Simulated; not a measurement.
# Y2Sb4Ag2, a composed functional: a self-consistent calculation at fixed positions

Program: an electronic-structure code (development build), plane waves with its own PAW datasets. The cell is a known structure type with other elements put in, then strained and with its atoms displaced. It was generated, and needn't be a real material.

## Input

Lengths are in Å, energies in eV and positions fractional. Keys for the starting density, mixing and convergence are left out.

```yaml
crystal:
  lattice:
    - [4.387649, 0.02813, 0.032782]
    - [0.02813, 4.411789, 0.057401]
    - [0.080346, 0.140684, 10.53719]
  atoms:
    - { symbol: "Y", position: [0.23155, 0.245328, 0.255872] }
    - { symbol: "Y", position: [0.812281, 0.739457, 0.717826] }
    - { symbol: Sb, position: [0.317381, 0.280052, 0.823449] }
    - { symbol: Sb, position: [0.777855, 0.774274, 0.222218] }
    - { symbol: Ag, position: [0.752083, 0.270912, 0.993177] }
    - { symbol: Ag, position: [0.244802, 0.712137, 0.018459] }
    - { symbol: Sb, position: [0.824276, 0.285503, 0.541453] }
    - { symbol: Sb, position: [0.157086, 0.810356, 0.486553] }
kpoints:
  mp_grid: { grid: [4, 4, 2], shift: [0.0, 0.0, 0.5] }
magnetization:
  spin_polarized: false
scf:
  occupations: { method: fermi_dirac }
  lower_state_search: "off"
hamiltonian:
  pseudopotentials: { kind: paw }
  xc: { exchange: r2scan, correlation: pbesol }
basis:
  ecutwfc: 500
```

## Result

- Free energy: -48994.8894 eV per cell, -6124.3612 eV per atom (its zero depends on the PAW datasets)
- Energy extrapolated to zero smearing: -48994.8741 eV per cell
- Valence electrons: 120
- k-points at the start of the run: 16
- Spin: not polarised

Electrons near each atom are the smooth valence density's integral over a sphere (radii in Å: Y 1.40, Sb 1.40, Ag 1.40). The spheres may overlap, only waves up to 11 Å⁻¹ are summed, and the values aren't ionic charges.

| Atom | Electrons |
|---|---|
| Y 1 | 8.79 |
| Y 2 | 8.92 |
| Sb 3 | 13.22 |
| Sb 4 | 13.24 |
| Ag 5 | 18.05 |
| Ag 6 | 18.02 |
| Sb 7 | 13.35 |
| Sb 8 | 13.30 |

Long-wave Fourier components of the smooth valence density, as its integral over the cell times exp(-iG·r), in electrons:

| h k l | d, Å | Re | Im |
|---|---|---|---|
| 0 0 1 | 10.534 | 15.0 | -0.32 |
| 0 0 2 | 5.267 | 20.4 | -3.48 |
| 0 1 0 | 4.410 | -4.70 | -0.77 |
| 1 0 0 | 4.387 | 13.1 | 1.05 |
| 0 1 1 | 4.107 | 4.94 | -9.17 |
| 1 0 1 | 4.071 | -11.4 | -7.34 |
| 0 1 -1 | 4.031 | -20.4 | 0.63 |
| 1 0 -1 | 4.029 | -13.2 | -0.46 |
| 0 0 3 | 3.511 | -0.40 | 9.50 |
| 0 1 2 | 3.426 | 8.51 | -2.24 |
| 1 0 2 | 3.396 | 22.1 | -9.10 |
| 1 0 -2 | 3.346 | -6.62 | 3.07 |
| 0 1 -2 | 3.339 | -15.0 | -3.25 |
| 1 1 0 | 3.130 | 15.0 | 6.75 |

This state isn't known to be the ground state.
